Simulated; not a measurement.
# Os2Ba2, PBE: a self-consistent calculation at fixed positions

Program: an electronic-structure code (development build), plane waves with its own PAW datasets. The cell is a known structure type with other elements put in, then strained and with its atoms displaced. It was generated, and needn't be a real material.

## Input

Lengths are in Å, energies in eV and positions fractional. Keys for the starting density, mixing and convergence are left out.

```yaml
crystal:
  lattice:
    - [2.344598, 4.19833, 0.063012]
    - [-2.516285, 4.297453, -0.07297]
    - [0.145743, -0.006162, 5.187395]
  atoms:
    - { symbol: Os, position: [0.928087, 0.062109, 0.968228] }
    - { symbol: Os, position: [0.936162, 0.050412, 0.498743] }
    - { symbol: Ba, position: [0.314588, 0.365912, 0.276525] }
    - { symbol: Ba, position: [0.599136, 0.675113, 0.752845] }
kpoints:
  mp_grid: { grid: [4, 4, 4], shift: [0.0, 0.0, 0.5] }
magnetization:
  spin_polarized: false
scf:
  occupations: { method: gaussian, width: 0.1845 }
  lower_state_search: "off"
hamiltonian:
  pseudopotentials: { kind: paw }
  xc: pbe
basis:
  ecutwfc: 420
```

## Result

- Free energy: -34664.3039 eV per cell, -8666.0760 eV per atom (its zero depends on the PAW datasets)
- Energy extrapolated to zero smearing: -34664.2504 eV per cell
- Valence electrons: 52
- k-points at the start of the run: 32
- Spin: not polarised

Electrons near each atom are the smooth valence density's integral over a sphere (radii in Å: Os 1.40, Ba 1.40). The spheres may overlap, only waves up to 11 Å⁻¹ are summed, and the values aren't ionic charges.

| Atom | Electrons |
|---|---|
| Os 1 | 14.92 |
| Os 2 | 14.96 |
| Ba 3 | 7.57 |
| Ba 4 | 7.60 |

Long-wave Fourier components of the smooth valence density, as its integral over the cell times exp(-iG·r), in electrons:

| h k l | d, Å | Re | Im |
|---|---|---|---|
| 0 0 1 | 5.181 | -1.26 | 2.64 |
| 0 1 0 | 4.288 | 16.3 | -7.52 |
| 1 1 0 | 4.245 | 20.6 | 1.27 |
| 1 0 0 | 4.141 | 14.9 | 7.94 |
| 0 1 -1 | 3.387 | 6.11 | -2.75 |
| 1 0 1 | 3.312 | -7.14 | 1.01 |
| 1 1 -1 | 3.285 | -7.42 | -3.88 |
| 1 1 1 | 3.283 | 7.56 | 2.09 |
| 0 1 1 | 3.226 | -5.70 | 2.51 |
| 1 0 -1 | 3.163 | 6.29 | 0.93 |
| 0 0 2 | 2.591 | 10.1 | 4.07 |
| 1 2 0 | 2.489 | 18.0 | -3.95 |
| 1 -1 0 | 2.426 | 13.5 | 11.3 |
| 2 1 0 | 2.403 | 15.3 | 8.02 |

This state isn't known to be the ground state.
